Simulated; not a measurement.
# Ni8P4Yb2, a composed functional: a self-consistent calculation at fixed positions

Program: an electronic-structure code (development build), plane waves with its own PAW datasets. The cell is strained, with displaced atoms. It was generated, and needn't be a real material.

## Input

Lengths are in Å, energies in eV and positions fractional. Keys for the starting density, mixing and convergence are left out.

```yaml
crystal:
  lattice:
    - [7.007249, -0.160558, 0.123681]
    - [-0.160558, 7.102105, -0.010735]
    - [0.062924, -0.005462, 3.720489]
  atoms:
    - { symbol: Ni, position: [0.354997, 0.092508, 0.975884] }
    - { symbol: Ni, position: [0.398583, 0.854788, 0.475389] }
    - { symbol: Ni, position: [0.686153, 0.936135, 0.991699] }
    - { symbol: Ni, position: [0.573635, 0.132718, 0.425019] }
    - { symbol: Ni, position: [0.852222, 0.421349, 0.527675] }
    - { symbol: Ni, position: [0.923492, 0.651921, 0.988347] }
    - { symbol: Ni, position: [0.144691, 0.568557, 0.45595] }
    - { symbol: Ni, position: [0.085734, 0.358514, 0.055021] }
    - { symbol: P, position: [0.206036, 0.768413, 0.003715] }
    - { symbol: P, position: [0.714966, 0.692732, 0.501166] }
    - { symbol: P, position: [0.810351, 0.195422, 0.007221] }
    - { symbol: P, position: [0.259905, 0.312316, 0.530986] }
    - { symbol: Yb, position: [0.984715, 0.950373, 0.489058] }
    - { symbol: Yb, position: [0.490855, 0.509238, 0.048254] }
kpoints:
  mp_grid: { grid: [3, 3, 5], shift: [0.0, 0.5, 0.5] }
magnetization:
  spin_polarized: false
scf:
  occupations: { method: gaussian, width: 0.0151 }
  lower_state_search: "off"
hamiltonian:
  pseudopotentials: { kind: paw }
  xc: { exchange: rpw86, correlation: lyp }
basis:
  ecutwfc: 420
```

## Result

- Free energy: -77728.8375 eV per cell, -5552.0598 eV per atom (its zero depends on the PAW datasets)
- Energy extrapolated to zero smearing: -77728.8365 eV per cell
- Valence electrons: 212
- k-points at the start of the run: 23
- Spin: not polarised

Electrons near each atom are the smooth valence density's integral over a sphere (radii in Å: Ni 1.38, P 1.39, Yb 1.40). The spheres may overlap, only waves up to 11 Å⁻¹ are summed, and the values aren't ionic charges.

| Atom | Electrons |
|---|---|
| Ni 1 | 17.81 |
| Ni 2 | 17.89 |
| Ni 3 | 18.17 |
| Ni 4 | 17.96 |
| Ni 5 | 18.06 |
| Ni 6 | 18.25 |
| Ni 7 | 18.57 |
| Ni 8 | 18.36 |
| P 9 | 5.20 |
| P 10 | 5.06 |
| P 11 | 5.25 |
| P 12 | 5.20 |
| Yb 13 | 22.29 |
| Yb 14 | 22.25 |

Long-wave Fourier components of the smooth valence density, as its integral over the cell times exp(-iG·r), in electrons:

| h k l | d, Å | Re | Im |
|---|---|---|---|
| 0 1 0 | 7.097 | -1.46 | 6.21 |
| 1 0 0 | 6.999 | 5.79 | -0.34 |
| 1 -1 0 | 5.100 | -24.0 | -1.22 |
| 1 1 0 | 4.874 | -27.0 | 15.1 |
| 0 0 1 | 3.719 | 0.70 | -18.0 |
| 0 2 0 | 3.548 | 45.3 | 5.89 |
| 2 0 0 | 3.499 | 33.8 | 10.1 |
| 1 0 1 | 3.332 | -21.1 | 6.99 |
| 0 1 -1 | 3.296 | -11.5 | -10.6 |
| 0 1 1 | 3.292 | -17.4 | -1.69 |
| 1 0 -1 | 3.238 | -10.6 | -4.45 |
| 1 -2 0 | 3.224 | 2.89 | -12.8 |
| 2 -1 0 | 3.197 | 5.97 | 3.26 |
| 1 2 0 | 3.108 | -9.84 | 22.7 |

This state isn't known to be the ground state.
